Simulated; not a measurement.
# Zr2Ge2Te8, a composed functional: a self-consistent calculation at fixed positions

Program: an electronic-structure code (development build), plane waves with its own PAW datasets. The cell is strained, with displaced atoms. It was generated, and needn't be a real material.

## Input

Lengths are in Å, energies in eV and positions fractional. Keys for the starting density, mixing and convergence are left out.

```yaml
crystal:
  lattice:
    - [3.987858, 0.014011, -0.007065]
    - [1.965885, -7.924809, -0.026124]
    - [0.019522, -0.031188, -11.000754]
  atoms:
    - { symbol: Zr, position: [0.275101, 0.312933, 0.224571] }
    - { symbol: Zr, position: [0.686509, 0.709626, 0.72769] }
    - { symbol: Ge, position: [0.190621, 0.519171, 0.033601] }
    - { symbol: Ge, position: [0.821651, 0.494115, 0.544176] }
    - { symbol: Te, position: [0.031197, 0.056749, 0.266833] }
    - { symbol: Te, position: [0.02015, 0.950585, 0.75853] }
    - { symbol: Te, position: [0.888908, 0.236162, 0.039352] }
    - { symbol: Te, position: [0.136779, 0.78016, 0.532034] }
    - { symbol: Te, position: [0.755275, 0.561781, 0.305687] }
    - { symbol: Te, position: [0.326195, 0.43395, 0.775445] }
    - { symbol: Te, position: [0.374381, 0.205552, 0.507148] }
    - { symbol: Te, position: [0.607555, 0.767647, 0.999865] }
kpoints:
  mp_grid: { grid: [5, 3, 2], shift: [0.5, 0.5, 0.0] }
magnetization:
  spin_polarized: false
scf:
  occupations: { method: fermi_dirac }
  lower_state_search: "off"
hamiltonian:
  pseudopotentials: { kind: paw }
  xc: { exchange: b88, correlation: vwn5 }
basis:
  ecutwfc: 420
```

## Result

- Free energy: -73660.8519 eV per cell, -6138.4043 eV per atom (its zero depends on the PAW datasets)
- Energy extrapolated to zero smearing: -73660.8135 eV per cell
- Valence electrons: 180
- k-points at the start of the run: 16
- Spin: not polarised

Electrons near each atom are the smooth valence density's integral over a sphere (radii in Å: Zr 1.40, Ge 1.40, Te 1.40). The spheres may overlap, only waves up to 11 Å⁻¹ are summed, and the values aren't ionic charges.

| Atom | Electrons |
|---|---|
| Zr 1 | 10.29 |
| Zr 2 | 10.17 |
| Ge 3 | 12.83 |
| Ge 4 | 12.82 |
| Te 5 | 14.22 |
| Te 6 | 14.24 |
| Te 7 | 14.22 |
| Te 8 | 14.17 |
| Te 9 | 14.28 |
| Te 10 | 14.17 |
| Te 11 | 14.07 |
| Te 12 | 14.14 |

Long-wave Fourier components of the smooth valence density, as its integral over the cell times exp(-iG·r), in electrons:

| h k l | d, Å | Re | Im |
|---|---|---|---|
| 0 0 1 | 11.001 | -3.28 | 1.70 |
| 0 1 0 | 7.932 | -22.5 | 0.80 |
| 0 1 1 | 6.451 | -24.7 | -1.69 |
| 0 1 -1 | 6.416 | 20.0 | -3.03 |
| 0 0 2 | 5.500 | 4.92 | -12.7 |
| 0 1 2 | 4.532 | -13.7 | 6.22 |
| 0 1 -2 | 4.508 | -7.80 | -0.62 |
| 0 2 0 | 3.966 | 0.41 | -1.80 |
| 1 0 0 | 3.874 | 21.3 | -5.46 |
| 1 1 0 | 3.861 | -3.06 | -7.92 |
| 0 2 1 | 3.738 | -25.9 | 5.94 |
| 0 2 -1 | 3.724 | 18.1 | 5.33 |
| 0 0 3 | 3.667 | 6.35 | -2.99 |
| 1 0 1 | 3.656 | 2.79 | -4.09 |

This state isn't known to be the ground state.
